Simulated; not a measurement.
# Yb2Se2, r2SCAN +U: a self-consistent calculation at fixed positions

Program: an electronic-structure code (development build), plane waves with its own PAW datasets. The cell matches entry 1539487 of the Crystallography Open Database, at 0.980 times its volume per atom.

## Input

Lengths are in Å, energies in eV and positions fractional. Keys for the starting density, mixing and convergence are left out.

```yaml
crystal:
  lattice:
    - [2.94626489, 2.94626489, 5.89252977]
    - [-2.94626489, 2.94626489, 0.0]
    - [2.94626489, 2.94626489, 0.0]
  atoms:
    - { symbol: Yb, position: [0.0, 0.5, 0.5] }
    - { symbol: Yb, position: [0.5, 0.0, 0.5] }
    - { symbol: Se, position: [0.0, 0.0, 0.0] }
    - { symbol: Se, position: [0.5, 0.5, 0.0] }
kpoints:
  mp_grid: { grid: [3, 4, 5], shift: [0.5, 0.0, 0.0] }
magnetization:
  spin_polarized: true
scf:
  occupations: { method: gaussian, width: 0.2325 }
hamiltonian:
  pseudopotentials: { kind: paw }
  xc: r2scan
  hubbard:
    projectors: all-electron-ortho-atomic
    sites: [{ species: Yb, l: f, u_eff: 5.63 }]
basis:
  ecutwfc: 500
```

## Result

- Free energy: -38576.4209 eV per cell, -9644.1052 eV per atom (its zero depends on the PAW datasets)
- Energy extrapolated to zero smearing: -38576.4209 eV per cell
- Valence electrons: 80
- k-points at the start of the run: 24
- Spin: collinear, with every site's spin moment under 0.01 μB

Electrons near each atom are the smooth valence density's integral over a sphere (radii in Å: Yb 1.40, Se 1.40). The spheres may overlap, only waves up to 11 Å⁻¹ are summed, and the values aren't ionic charges.

| Atom | Electrons |
|---|---|
| Yb 1 | 22.13 |
| Yb 2 | 22.13 |
| Se 3 | 15.20 |
| Se 4 | 15.20 |

Long-wave Fourier components of the smooth valence density, as its integral over the cell times exp(-iG·r), in electrons:

| h k l | d, Å | Re | Im |
|---|---|---|---|
| 2 0 1 | 3.402 | -11.7 | 0.00 |
| 0 0 1 | 3.402 | -11.7 | 0.00 |
| 1 1 0 | 3.402 | -11.7 | 0.00 |
| 1 -1 0 | 3.402 | -11.7 | 0.00 |
| 1 1 1 | 2.946 | 54.5 | 0.00 |
| 1 -1 1 | 2.946 | 54.5 | 0.00 |
| 2 0 0 | 2.946 | 54.5 | 0.00 |
| 0 2 0 | 2.083 | 41.2 | 0.00 |
| 2 0 2 | 2.083 | 41.2 | 0.00 |
| 1 1 -1 | 2.083 | 41.2 | 0.00 |
| 1 -1 -1 | 2.083 | 41.2 | 0.00 |
| 3 1 1 | 2.083 | 41.2 | 0.00 |
| 3 -1 1 | 2.083 | 41.2 | 0.00 |
| 3 1 2 | 1.777 | -7.36 | 0.00 |

This state isn't known to be the ground state.
